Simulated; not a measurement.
# Au5Pr, PBE: a self-consistent calculation at fixed positions

Program: an electronic-structure code (development build), plane waves with its own PAW datasets. The cell is a known structure type with other elements put in, then strained and with its atoms displaced. It was generated, and needn't be a real material.

## Input

Lengths are in Å, energies in eV and positions fractional. Keys for the starting density, mixing and convergence are left out.

```yaml
crystal:
  lattice:
    - [5.579542, 0.018321, -0.005413]
    - [-2.773905, 4.837679, 0.000166]
    - [-0.004369, -0.002368, 4.539211]
  atoms:
    - { symbol: Au, position: [0.345453, 0.665346, 0.009648] }
    - { symbol: Au, position: [0.662089, 0.323013, 0.012414] }
    - { symbol: Pr, position: [0.985755, 0.983843, 0.976923] }
    - { symbol: Au, position: [0.498194, 0.003961, 0.504697] }
    - { symbol: Au, position: [0.49331, 0.500594, 0.504] }
    - { symbol: Au, position: [0.980165, 0.498488, 0.494958] }
kpoints:
  mp_grid: { grid: [4, 4, 4], shift: [0.0, 0.5, 0.0] }
magnetization:
  spin_polarized: false
scf:
  occupations: { method: fermi_dirac }
  lower_state_search: "off"
hamiltonian:
  pseudopotentials: { kind: paw }
  xc: pbe
basis:
  ecutwfc: 420
```

## Result

- Free energy: -72682.8670 eV per cell, -12113.8112 eV per atom (its zero depends on the PAW datasets)
- Energy extrapolated to zero smearing: -72682.5600 eV per cell
- Valence electrons: 108
- k-points at the start of the run: 32
- Spin: not polarised

Electrons near each atom are the smooth valence density's integral over a sphere (radii in Å: Au 1.40, Pr 1.40). The spheres may overlap, only waves up to 11 Å⁻¹ are summed, and the values aren't ionic charges.

| Atom | Electrons |
|---|---|
| Au 1 | 17.94 |
| Au 2 | 17.97 |
| Pr 3 | 10.31 |
| Au 4 | 17.96 |
| Au 5 | 17.97 |
| Au 6 | 17.94 |

Long-wave Fourier components of the smooth valence density, as its integral over the cell times exp(-iG·r), in electrons:

| h k l | d, Å | Re | Im |
|---|---|---|---|
| 1 0 0 | 4.849 | -23.8 | 2.32 |
| 0 1 0 | 4.847 | -21.6 | -0.09 |
| 1 -1 0 | 4.822 | -21.5 | -0.85 |
| 0 0 1 | 4.539 | -6.71 | -0.50 |
| 1 0 -1 | 3.318 | 5.06 | -0.79 |
| 0 1 -1 | 3.315 | 7.24 | -1.60 |
| 0 1 1 | 3.311 | 6.60 | 2.80 |
| 1 0 1 | 3.310 | 5.43 | 0.76 |
| 1 -1 -1 | 3.307 | 6.95 | -0.10 |
| 1 -1 1 | 3.303 | 6.59 | 4.13 |
| 1 1 0 | 2.804 | 15.8 | 0.34 |
| 2 -1 0 | 2.790 | 16.0 | -4.49 |
| 1 -2 0 | 2.788 | 15.7 | -2.74 |
| 2 0 0 | 2.425 | 23.9 | 4.36 |

This state isn't known to be the ground state.
